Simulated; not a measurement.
# Ca2Ni2Ga4, r2SCAN: a self-consistent calculation at fixed positions

Program: an electronic-structure code (development build), plane waves with its own PAW datasets. The cell is disordered. It was generated, and needn't be a real material.

## Input

Lengths are in Å, energies in eV and positions fractional. Keys for the starting density, mixing and convergence are left out.

```yaml
crystal:
  lattice:
    - [4.715155, -0.924151, -0.120103]
    - [-1.088769, 5.47728, 0.905921]
    - [0.386995, -0.859638, 6.213597]
  atoms:
    - { symbol: Ca, position: [0.209615, 0.240838, 0.048449] }
    - { symbol: Ca, position: [0.679014, 0.221766, 0.374703] }
    - { symbol: Ni, position: [0.868877, 0.805579, 0.366234] }
    - { symbol: Ni, position: [0.105649, 0.754834, 0.732301] }
    - { symbol: Ga, position: [0.740595, 0.271342, 0.816892] }
    - { symbol: Ga, position: [0.605541, 0.738834, 0.877695] }
    - { symbol: Ga, position: [0.323945, 0.733844, 0.221597] }
    - { symbol: Ga, position: [0.374967, 0.508692, 0.554895] }
kpoints:
  mp_grid: { grid: [4, 4, 3], shift: [0.5, 0.0, 0.0] }
magnetization:
  spin_polarized: false
scf:
  occupations: { method: fermi_dirac }
  lower_state_search: "off"
hamiltonian:
  pseudopotentials: { kind: paw }
  xc: r2scan
basis:
  ecutwfc: 500
```

## Result

- Free energy: -30494.0587 eV per cell, -3811.7573 eV per atom (its zero depends on the PAW datasets)
- Energy extrapolated to zero smearing: -30493.9655 eV per cell
- Valence electrons: 108
- k-points at the start of the run: 24
- Spin: not polarised

Electrons near each atom are the smooth valence density's integral over a sphere (radii in Å: Ca 1.40, Ni 1.38, Ga 1.40). The spheres may overlap, only waves up to 11 Å⁻¹ are summed, and the values aren't ionic charges.

| Atom | Electrons |
|---|---|
| Ca 1 | 8.55 |
| Ca 2 | 8.52 |
| Ni 3 | 17.42 |
| Ni 4 | 17.41 |
| Ga 5 | 11.98 |
| Ga 6 | 12.10 |
| Ga 7 | 12.18 |
| Ga 8 | 12.18 |

Long-wave Fourier components of the smooth valence density, as its integral over the cell times exp(-iG·r), in electrons:

| h k l | d, Å | Re | Im |
|---|---|---|---|
| 0 0 1 | 6.267 | -6.71 | 7.02 |
| 0 1 0 | 5.231 | -6.83 | 28.0 |
| 1 0 0 | 4.436 | 0.17 | 1.47 |
| 1 -1 0 | 4.281 | 0.08 | 0.44 |
| 0 1 1 | 4.099 | 5.45 | -17.3 |
| 0 1 -1 | 3.938 | 3.42 | 0.24 |
| 1 0 1 | 3.752 | -4.97 | -1.19 |
| 1 -1 1 | 3.598 | 1.35 | -4.01 |
| 1 0 -1 | 3.503 | -4.11 | -4.12 |
| 1 -1 -1 | 3.476 | -10.8 | 15.9 |
| 0 0 2 | 3.134 | -17.8 | 20.3 |
| 1 1 0 | 2.885 | 20.5 | 18.5 |
| 1 -2 0 | 2.759 | -2.86 | -20.0 |
| 0 1 2 | 2.738 | -11.8 | -10.6 |

This state isn't known to be the ground state.
